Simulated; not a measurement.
# Cu2Te2, r2SCAN: a self-consistent calculation at fixed positions

Program: an electronic-structure code (development build), plane waves with its own PAW datasets. The cell is a known structure type with other elements put in, at an estimated volume. It was generated, and needn't be a real material.

## Input

Lengths are in Å, energies in eV and positions fractional. Keys for the starting density, mixing and convergence are left out.

```yaml
crystal:
  lattice:
    - [3.0391685, 3.0391685, 0.0]
    - [-3.0391685, 3.0391685, 0.0]
    - [0.0, 0.0, 6.07833701]
  atoms:
    - { symbol: Cu, position: [0.0, 0.0, 0.0], spin: 1.0 }
    - { symbol: Cu, position: [0.5, 0.5, 0.5], spin: -1.0 }
    - { symbol: Te, position: [0.5, 0.0, 0.25] }
    - { symbol: Te, position: [0.0, 0.5, 0.75] }
kpoints:
  mp_grid: { grid: [4, 4, 3], shift: [0.0, 0.0, 0.0] }
magnetization:
  spin_polarized: true
scf:
  occupations: { method: fermi_dirac, width: 0.0373 }
hamiltonian:
  pseudopotentials: { kind: paw }
  xc: r2scan
basis:
  ecutwfc: 500
```

## Result

- Free energy: -27252.1720 eV per cell, -6813.0430 eV per atom (its zero depends on the PAW datasets)
- Energy extrapolated to zero smearing: -27252.1657 eV per cell
- Valence electrons: 70
- k-points at the start of the run: 12
- Spin: collinear, with every site's spin moment under 0.01 μB

Electrons near each atom are the smooth valence density's integral over a sphere (radii in Å: Cu 1.40, Te 1.40). The spheres may overlap, only waves up to 11 Å⁻¹ are summed, and the values aren't ionic charges.

| Atom | Electrons |
|---|---|
| Cu 1 | 18.38 |
| Cu 2 | 18.38 |
| Te 3 | 14.14 |
| Te 4 | 14.14 |

Long-wave Fourier components of the smooth valence density, as its integral over the cell times exp(-iG·r), in electrons:

| h k l | d, Å | Re | Im |
|---|---|---|---|
| 0 1 1 | 3.509 | 31.0 | -21.1 |
| 0 1 -1 | 3.509 | 31.0 | 21.1 |
| 1 0 1 | 3.509 | 31.0 | 21.1 |
| 1 0 -1 | 3.509 | 31.0 | -21.1 |
| 0 0 2 | 3.039 | 10.3 | 0.00 |
| 1 1 0 | 3.039 | 10.3 | 0.00 |
| 1 -1 0 | 3.039 | 10.3 | 0.00 |
| 1 1 2 | 2.149 | 37.2 | 0.00 |
| 1 1 -2 | 2.149 | 37.2 | 0.00 |
| 1 -1 2 | 2.149 | 37.2 | 0.00 |
| 1 -1 -2 | 2.149 | 37.2 | 0.00 |
| 0 2 0 | 2.149 | 37.2 | 0.00 |
| 2 0 0 | 2.149 | 37.2 | 0.00 |
| 0 1 3 | 1.833 | 21.1 | 10.5 |

This state isn't known to be the ground state.
